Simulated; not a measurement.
# Rb2In2Te4, a composed functional: a self-consistent calculation at fixed positions

Program: an electronic-structure code (development build), plane waves with its own PAW datasets. The cell is a known structure type with other elements put in, then strained and with its atoms displaced. It was generated, and needn't be a real material.

## Input

Lengths are in Å, energies in eV and positions fractional. Keys for the starting density, mixing and convergence are left out.

```yaml
crystal:
  lattice:
    - [-4.593251, 4.405525, 3.769379]
    - [4.607812, -4.552891, 3.954915]
    - [4.677619, 4.637259, -3.938231]
  atoms:
    - { symbol: Rb, position: [0.268718, 0.258188, 0.022429] }
    - { symbol: Rb, position: [0.741286, 0.740808, 0.020902] }
    - { symbol: In, position: [0.733876, 0.224681, 0.502509] }
    - { symbol: In, position: [0.286054, 0.767089, 0.515345] }
    - { symbol: Te, position: [0.666233, 0.153805, 0.833893] }
    - { symbol: Te, position: [0.146372, 0.312563, 0.504386] }
    - { symbol: Te, position: [0.324193, 0.829913, 0.117597] }
    - { symbol: Te, position: [0.809562, 0.640179, 0.494903] }
kpoints:
  mp_grid: { grid: [3, 3, 3], shift: [0.0, 0.5, 0.0] }
magnetization:
  spin_polarized: false
scf:
  occupations: { method: fermi_dirac }
  lower_state_search: "off"
hamiltonian:
  pseudopotentials: { kind: paw }
  xc:
    exchange: { pbe: { weight: 1.0, kappa: 1.261, mu: 0.1105 } }
    correlation: pbe
basis:
  ecutwfc: 420
```

## Result

- Free energy: -44946.9261 eV per cell, -5618.3658 eV per atom (its zero depends on the PAW datasets)
- Energy extrapolated to zero smearing: -44946.9239 eV per cell
- Valence electrons: 108
- k-points at the start of the run: 14
- Spin: not polarised

Electrons near each atom are the smooth valence density's integral over a sphere (radii in Å: Rb 1.40, In 1.40, Te 1.40). The spheres may overlap, only waves up to 11 Å⁻¹ are summed, and the values aren't ionic charges.

| Atom | Electrons |
|---|---|
| Rb 1 | 7.45 |
| Rb 2 | 7.45 |
| In 3 | 11.36 |
| In 4 | 11.28 |
| Te 5 | 14.11 |
| Te 6 | 14.06 |
| Te 7 | 14.03 |
| Te 8 | 14.04 |

Long-wave Fourier components of the smooth valence density, as the integral over the cell of the density times exp(-iG·r), in electrons:

| h k l | d, Å | Re | Im |
|---|---|---|---|
| 0 0 1 | 6.537 | -18.7 | 1.84 |
| 1 -1 0 | 6.417 | -22.0 | 1.90 |
| 0 1 -1 | 5.982 | 1.57 | 2.68 |
| 0 1 0 | 5.948 | 2.53 | -1.25 |
| 1 0 -1 | 5.924 | -2.05 | -3.44 |
| 1 0 0 | 5.763 | -4.43 | 1.70 |
| 1 -1 -1 | 4.642 | 6.08 | 3.24 |
| 1 -1 1 | 4.518 | 2.02 | -6.88 |
| 1 1 -1 | 3.860 | 16.3 | 3.33 |
| 1 0 -2 | 3.684 | 30.0 | -4.43 |
| 0 1 -2 | 3.666 | -29.7 | 3.76 |
| 1 -2 0 | 3.652 | -36.1 | 4.53 |
| 0 1 1 | 3.642 | 29.3 | 6.39 |
| 1 -2 1 | 3.628 | 28.5 | -3.06 |

This state isn't known to be the ground state.
